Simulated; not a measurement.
# Si2Ag2, PBE: a self-consistent calculation at fixed positions

Program: an electronic-structure code (development build), plane waves with its own PAW datasets. The cell is a known structure type with other elements put in, then strained and with its atoms displaced. It was generated, and needn't be a real material.

## Input

Lengths are in Å, energies in eV and positions fractional. Keys for the starting density, mixing and convergence are left out.

```yaml
crystal:
  lattice:
    - [2.08215, 3.594043, 0.028831]
    - [-2.051041, 3.576082, 0.008668]
    - [0.032504, 0.034902, 6.598597]
  atoms:
    - { symbol: Si, position: [0.319656, 0.34975, 0.381191] }
    - { symbol: Si, position: [0.65289, 0.665805, 0.882712] }
    - { symbol: Ag, position: [0.354672, 0.329212, 0.001] }
    - { symbol: Ag, position: [0.657455, 0.675245, 0.496319] }
kpoints:
  mp_grid: { grid: [5, 5, 3], shift: [0.5, 0.0, 0.5] }
magnetization:
  spin_polarized: false
scf:
  occupations: { method: gaussian, width: 0.2667 }
  lower_state_search: "off"
hamiltonian:
  pseudopotentials: { kind: paw }
  xc: pbe
basis:
  ecutwfc: 420
```

## Result

- Free energy: -16449.7925 eV per cell, -4112.4481 eV per atom (its zero depends on the PAW datasets)
- Energy extrapolated to zero smearing: -16449.7535 eV per cell
- Valence electrons: 46
- k-points at the start of the run: 38
- Spin: not polarised

Electrons near each atom are the smooth valence density's integral over a sphere (radii in Å: Si 1.40, Ag 1.40). The spheres may overlap, only waves up to 11 Å⁻¹ are summed, and the values aren't ionic charges.

| Atom | Electrons |
|---|---|
| Si 1 | 3.12 |
| Si 2 | 3.12 |
| Ag 3 | 18.20 |
| Ag 4 | 18.18 |

Long-wave Fourier components of the smooth valence density, as its integral over the cell times exp(-iG·r), in electrons:

| h k l | d, Å | Re | Im |
|---|---|---|---|
| 0 0 1 | 6.598 | 0.02 | -0.53 |
| 1 0 0 | 3.594 | -17.9 | 0.50 |
| 1 1 0 | 3.585 | -14.0 | 0.62 |
| 0 1 0 | 3.567 | -14.7 | 0.26 |
| 0 0 2 | 3.299 | 27.0 | 2.98 |
| 1 0 1 | 3.175 | -2.11 | -19.7 |
| 1 1 1 | 3.164 | 2.47 | 22.0 |
| 0 1 -1 | 3.142 | 0.82 | -21.8 |
| 1 0 -1 | 3.138 | 0.17 | -19.8 |
| 1 1 -1 | 3.136 | 0.11 | 21.4 |
| 0 1 1 | 3.134 | -1.32 | -21.3 |
| 1 0 2 | 2.447 | -12.8 | -0.17 |
| 1 1 2 | 2.440 | -8.91 | -0.09 |
| 0 1 -2 | 2.426 | -9.19 | 0.75 |

This state isn't known to be the ground state.
